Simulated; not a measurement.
# O4Ba2Zr, a composed functional: a self-consistent calculation at fixed positions

Program: an electronic-structure code (development build), plane waves with its own PAW datasets. The cell is a slab in vacuum. It was generated, and needn't be a real material.

## Input

Lengths are in Å, energies in eV and positions fractional. Keys for the starting density, mixing and convergence are left out.

```yaml
crystal:
  lattice:
    - [4.146879, 0.0, 0.0]
    - [-0.381404, -4.004604, 0.0]
    - [0.0, 0.0, 21.78552887]
  atoms:
    - { symbol: O, position: [0.425602, 0.458635, 0.50172569] }
    - { symbol: O, position: [0.922672, 0.943705, 0.41248794] }
    - { symbol: Ba, position: [0.410477, 0.443939, 0.39016726] }
    - { symbol: Ba, position: [0.908087, 0.979172, 0.52182431] }
    - { symbol: Zr, position: [0.420634, 0.454273, 0.60983275] }
    - { symbol: O, position: [0.397091, 0.975727, 0.60766032] }
    - { symbol: O, position: [0.906865, 0.457799, 0.60251661] }
kpoints:
  mp_grid: { grid: [4, 5, 1], shift: [0.5, 0.0, 0.0] }
magnetization:
  spin_polarized: false
scf:
  occupations: { method: gaussian, width: 0.1821 }
  lower_state_search: "off"
hamiltonian:
  pseudopotentials: { kind: paw }
  xc: { exchange: slater, correlation: lyp }
efield:
  axis: 3
  dipole_correction: true
  amplitude: 0.105
basis:
  ecutwfc: 420
```

## Result

- Free energy: -17653.3301 eV per cell, -2521.9043 eV per atom (its zero depends on the PAW datasets)
- Energy extrapolated to zero smearing: -17653.3301 eV per cell
- Valence electrons: 56
- k-points at the start of the run: 10
- Spin: not polarised

Electrons near each atom are the smooth valence density's integral over a sphere (radii in Å: O 0.95, Ba 1.40, Zr 1.40). The spheres may overlap, only waves up to 11 Å⁻¹ are summed, and the values aren't ionic charges.

| Atom | Electrons |
|---|---|
| O 1 | 5.52 |
| O 2 | 5.49 |
| Ba 3 | 7.36 |
| Ba 4 | 7.49 |
| Zr 5 | 10.45 |
| O 6 | 5.73 |
| O 7 | 5.68 |

Long-wave Fourier components of the smooth valence density, as its integral over the cell times exp(-iG·r), in electrons:

| h k l | d, Å | Re | Im |
|---|---|---|---|
| 0 0 1 | 21.785 | -46.9 | 6.89 |
| 0 0 2 | 10.893 | 24.3 | -10.8 |
| 0 0 3 | 7.262 | 0.53 | 10.1 |
| 0 0 4 | 5.446 | -16.7 | -5.53 |
| 0 0 5 | 4.357 | 19.1 | -0.46 |
| 1 0 0 | 4.128 | -6.39 | -3.62 |
| 1 0 1 | 4.056 | 6.21 | -0.84 |
| 1 0 -1 | 4.056 | 2.88 | 5.71 |
| 0 1 0 | 4.005 | -6.69 | -3.31 |
| 0 1 1 | 3.939 | 6.32 | -0.60 |
| 0 1 -1 | 3.939 | 3.45 | 5.74 |
| 1 0 2 | 3.860 | -2.83 | 5.47 |
| 1 0 -2 | 3.860 | 2.34 | -4.78 |
| 0 1 2 | 3.759 | -2.98 | 4.36 |

This state isn't known to be the ground state.
